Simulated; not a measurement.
# YbNi3, a composed functional: a self-consistent calculation at fixed positions

Program: an electronic-structure code (development build), plane waves with its own PAW datasets. The cell is a known structure type with other elements put in, at an estimated volume. It was generated, and needn't be a real material.

## Input

Lengths are in Å, energies in eV and positions fractional. Keys for the starting density, mixing and convergence are left out.

```yaml
crystal:
  lattice:
    - [3.742203, 0.0, 0.0]
    - [0.0, 3.742203, 0.0]
    - [0.0, 0.0, 3.742203]
  atoms:
    - { symbol: Yb, position: [0.0, 0.0, 0.0] }
    - { symbol: Ni, position: [0.0, 0.5, 0.5] }
    - { symbol: Ni, position: [0.5, 0.0, 0.5] }
    - { symbol: Ni, position: [0.5, 0.5, 0.0] }
kpoints:
  mp_grid: { grid: [5, 5, 5], shift: [0.0, 0.0, 0.0] }
magnetization:
  spin_polarized: false
scf:
  occupations: { method: tetrahedron }
  lower_state_search: "off"
hamiltonian:
  pseudopotentials: { kind: paw }
  xc: { exchange: pbe, correlation: none }
basis:
  ecutwfc: 420
```

## Result

- Free energy: -31091.0493 eV per cell, -7772.7623 eV per atom (its zero depends on the PAW datasets)
- Valence electrons: 78
- k-points at the start of the run: 10
- Spin: not polarised

Electrons near each atom are the smooth valence density's integral over a sphere (radii in Å: Yb 1.40, Ni 1.38). The spheres may overlap, only waves up to 11 Å⁻¹ are summed, and the values aren't ionic charges.

| Atom | Electrons |
|---|---|
| Yb 1 | 22.51 |
| Ni 2 | 17.79 |
| Ni 3 | 17.79 |
| Ni 4 | 17.79 |

Long-wave Fourier components of the smooth valence density, as its integral over the cell times exp(-iG·r), in electrons:

| h k l | d, Å | Re | Im |
|---|---|---|---|
| 0 0 1 | 3.742 | 3.51 | 0.00 |
| 0 1 0 | 3.742 | 3.51 | 0.00 |
| 1 0 0 | 3.742 | 3.51 | 0.00 |
| 0 1 1 | 2.646 | 2.35 | 0.00 |
| 0 1 -1 | 2.646 | 2.35 | 0.00 |
| 1 0 1 | 2.646 | 2.35 | 0.00 |
| 1 0 -1 | 2.646 | 2.35 | 0.00 |
| 1 1 0 | 2.646 | 2.35 | 0.00 |
| 1 -1 0 | 2.646 | 2.35 | 0.00 |
| 1 1 1 | 2.161 | 46.2 | 0.00 |
| 1 1 -1 | 2.161 | 46.2 | 0.00 |
| 1 -1 1 | 2.161 | 46.2 | 0.00 |
| 1 -1 -1 | 2.161 | 46.2 | 0.00 |
| 0 0 2 | 1.871 | 40.6 | 0.00 |

This state isn't known to be the ground state.
